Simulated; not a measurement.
# Fe10Dy2, PBE: a self-consistent calculation at fixed positions

Program: an electronic-structure code (development build), plane waves with its own PAW datasets. The cell is strained, with displaced atoms. It was generated, and needn't be a real material.

## Input

Lengths are in Å, energies in eV and positions fractional. Keys for the starting density, mixing and convergence are left out.

```yaml
crystal:
  lattice:
    - [2.473631, 4.280983, -0.007636]
    - [-2.469363, 4.271141, 4.134861]
    - [2.457803, -4.279223, 4.136318]
  atoms:
    - { symbol: Fe, position: [0.326209, 0.647482, 0.325102] }
    - { symbol: Fe, position: [0.328036, 0.156388, 0.814339] }
    - { symbol: Fe, position: [0.673434, 0.83221, 0.176502] }
    - { symbol: Fe, position: [0.694879, 0.327324, 0.683678] }
    - { symbol: Fe, position: [0.500443, 0.486741, 0.974155] }
    - { symbol: Fe, position: [0.497233, 0.976124, 0.492848] }
    - { symbol: Fe, position: [0.499791, 0.254808, 0.248701] }
    - { symbol: Fe, position: [0.504641, 0.728131, 0.749388] }
    - { symbol: Fe, position: [0.99415, 0.515775, 0.015931] }
    - { symbol: Fe, position: [0.024712, 0.980111, 0.499722] }
    - { symbol: Dy, position: [0.999592, 0.019139, 0.011709] }
    - { symbol: Dy, position: [0.002759, 0.497407, 0.519547] }
kpoints:
  mp_grid: { grid: [4, 3, 3], shift: [0.5, 0.0, 0.5] }
magnetization:
  spin_polarized: false
scf:
  occupations: { method: fermi_dirac }
  lower_state_search: "off"
hamiltonian:
  pseudopotentials: { kind: paw }
  xc: pbe
basis:
  ecutwfc: 420
```

## Result

- Free energy: -66004.8191 eV per cell, -5500.4016 eV per atom (its zero depends on the PAW datasets)
- Energy extrapolated to zero smearing: -66003.7196 eV per cell
- Valence electrons: 200
- k-points at the start of the run: 18
- Spin: not polarised

Electrons near each atom are the smooth valence density's integral over a sphere (radii in Å: Fe 1.40, Dy 1.40). The spheres may overlap, only waves up to 11 Å⁻¹ are summed, and the values aren't ionic charges.

| Atom | Electrons |
|---|---|
| Fe 1 | 15.92 |
| Fe 2 | 15.83 |
| Fe 3 | 15.82 |
| Fe 4 | 15.90 |
| Fe 5 | 15.97 |
| Fe 6 | 15.88 |
| Fe 7 | 15.81 |
| Fe 8 | 15.99 |
| Fe 9 | 15.99 |
| Fe 10 | 15.93 |
| Dy 11 | 17.96 |
| Dy 12 | 17.99 |

Long-wave Fourier components of the smooth valence density, as its integral over the cell times exp(-iG·r), in electrons:

| h k l | d, Å | Re | Im |
|---|---|---|---|
| 0 1 0 | 5.947 | -2.99 | 1.03 |
| 0 0 1 | 5.938 | -0.40 | 1.78 |
| 1 0 0 | 4.281 | -19.1 | -0.87 |
| 1 1 -1 | 4.278 | -23.8 | 0.13 |
| 0 1 -1 | 4.272 | -24.8 | -0.93 |
| 1 0 -1 | 4.250 | 0.63 | 5.16 |
| 1 1 0 | 4.238 | 1.64 | -2.96 |
| 0 1 1 | 4.136 | 4.40 | -7.97 |
| 1 -1 0 | 3.015 | 0.85 | -1.03 |
| 1 1 -2 | 3.011 | 0.59 | -9.57 |
| 1 2 -1 | 3.009 | 5.39 | -2.84 |
| 1 0 1 | 3.009 | -1.12 | 2.57 |
| 1 -1 -1 | 2.979 | 23.3 | -0.15 |
| 1 0 -2 | 2.976 | 28.7 | 10.2 |

This state isn't known to be the ground state.
